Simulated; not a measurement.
# Se2CeRb, PBE: a self-consistent calculation at fixed positions

Program: an electronic-structure code (development build), plane waves with its own PAW datasets. The cell matches entry 4318770 of the Crystallography Open Database, at 0.971 times its volume per atom.

## Input

Lengths are in Å, energies in eV and positions fractional. Keys for the starting density, mixing and convergence are left out.

```yaml
crystal:
  lattice:
    - [2.172543, 3.762952, 0.0]
    - [-2.172543, 3.762952, 0.0]
    - [-2.172543, 1.254314, 7.80946]
  atoms:
    - { symbol: Se, position: [0.2345, 0.531, 0.7035] }
    - { symbol: Se, position: [0.7655, 0.469, 0.2965] }
    - { symbol: Ce, position: [0.5, 0.0, 0.5] }
    - { symbol: Rb, position: [0.0, 0.0, 0.0] }
kpoints:
  mp_grid: { grid: [5, 5, 3], shift: [0.0, 0.0, 0.5] }
magnetization:
  spin_polarized: false
scf:
  occupations: { method: fermi_dirac }
  lower_state_search: "off"
hamiltonian:
  pseudopotentials: { kind: paw }
  xc: pbe
basis:
  ecutwfc: 420
```

## Result

- Free energy: -20787.7920 eV per cell, -5196.9480 eV per atom (its zero depends on the PAW datasets)
- Energy extrapolated to zero smearing: -20787.6321 eV per cell
- Valence electrons: 53
- k-points at the start of the run: 24
- Spin: not polarised

Electrons near each atom are the smooth valence density's integral over a sphere (radii in Å: Se 1.40, Ce 1.40, Rb 1.40). The spheres may overlap, only waves up to 11 Å⁻¹ are summed, and the values aren't ionic charges.

| Atom | Electrons |
|---|---|
| Se 1 | 15.10 |
| Se 2 | 15.10 |
| Ce 3 | 9.26 |
| Rb 4 | 7.45 |

Long-wave Fourier components of the smooth valence density, as its integral over the cell times exp(-iG·r), in electrons:

| h k l | d, Å | Re | Im |
|---|---|---|---|
| 0 0 1 | 7.809 | -11.1 | 0.00 |
| 0 0 2 | 3.905 | -9.17 | 0.00 |
| 1 0 0 | 3.715 | 1.55 | 0.00 |
| 0 1 1 | 3.715 | 1.55 | 0.00 |
| 1 1 0 | 3.715 | 1.55 | 0.00 |
| 1 0 -1 | 3.583 | -12.9 | 0.00 |
| 0 1 0 | 3.583 | -12.9 | 0.00 |
| 1 1 1 | 3.583 | -12.9 | 0.00 |
| 1 0 1 | 3.166 | 30.4 | 0.00 |
| 0 1 2 | 3.166 | 30.4 | 0.00 |
| 1 1 -1 | 3.166 | 30.4 | 0.00 |
| 0 1 -1 | 2.934 | 9.70 | 0.00 |
| 1 0 -2 | 2.934 | 9.70 | 0.00 |
| 1 1 2 | 2.934 | 9.70 | 0.00 |

This state isn't known to be the ground state.
